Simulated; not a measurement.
# NdB2Ru3, PBE: a self-consistent calculation at fixed positions

Program: an electronic-structure code (development build), plane waves with its own PAW datasets. The cell is a slab in vacuum. It was generated, and needn't be a real material.

## Input

Lengths are in Å, energies in eV and positions fractional. Keys for the starting density, mixing and convergence are left out.

```yaml
crystal:
  lattice:
    - [5.617585, 0.0, 0.0]
    - [-2.867043, -4.849792, 0.0]
    - [0.0, 0.0, 14.403661]
  atoms:
    - { symbol: Nd, position: [0.031571, 0.028497, 0.046263] }
    - { symbol: B, position: [0.6765, 0.345983, 0.063498] }
    - { symbol: B, position: [0.30332, 0.666235, 0.055381] }
    - { symbol: Ru, position: [0.024496, 0.485315, 0.159739] }
    - { symbol: Ru, position: [0.488982, 0.513265, 0.149946] }
    - { symbol: Ru, position: [0.461591, 0.976764, 0.168878] }
kpoints:
  mp_grid: { grid: [4, 4, 1], shift: [0.0, 0.5, 0.0] }
magnetization:
  spin_polarized: false
scf:
  occupations: { method: fermi_dirac }
  lower_state_search: "off"
hamiltonian:
  pseudopotentials: { kind: paw }
  xc: pbe
basis:
  ecutwfc: 420
```

## Result

- Free energy: -25270.8160 eV per cell, -4211.8027 eV per atom (its zero depends on the PAW datasets)
- Energy extrapolated to zero smearing: -25270.4062 eV per cell
- Valence electrons: 68
- k-points at the start of the run: 8
- Spin: not polarised

Electrons near each atom are the smooth valence density's integral over a sphere (radii in Å: Nd 1.40, B 1.15, Ru 1.40). The spheres may overlap, only waves up to 11 Å⁻¹ are summed, and the values aren't ionic charges.

| Atom | Electrons |
|---|---|
| Nd 1 | 11.44 |
| B 2 | 2.55 |
| B 3 | 2.74 |
| Ru 4 | 15.22 |
| Ru 5 | 15.17 |
| Ru 6 | 14.98 |

Long-wave Fourier components of the smooth valence density, as its integral over the cell times exp(-iG·r), in electrons:

| h k l | d, Å | Re | Im |
|---|---|---|---|
| 0 0 1 | 14.404 | 43.4 | -45.5 |
| 0 0 2 | 7.202 | -4.40 | -49.7 |
| 1 -1 0 | 4.886 | -5.30 | 3.50 |
| 0 1 0 | 4.850 | -5.67 | 0.14 |
| 1 0 0 | 4.836 | -4.77 | -8.14 |
| 0 0 3 | 4.801 | -29.8 | -17.2 |
| 1 -1 1 | 4.627 | 4.35 | 11.1 |
| 1 -1 -1 | 4.627 | -1.45 | -7.35 |
| 0 1 1 | 4.596 | -0.36 | 7.30 |
| 0 1 -1 | 4.596 | -2.18 | -8.49 |
| 1 0 1 | 4.584 | -4.89 | 3.09 |
| 1 0 -1 | 4.584 | 6.16 | -13.3 |
| 1 -1 2 | 4.043 | 16.1 | 4.54 |
| 1 -1 -2 | 4.043 | 9.99 | -7.25 |

This state isn't known to be the ground state.
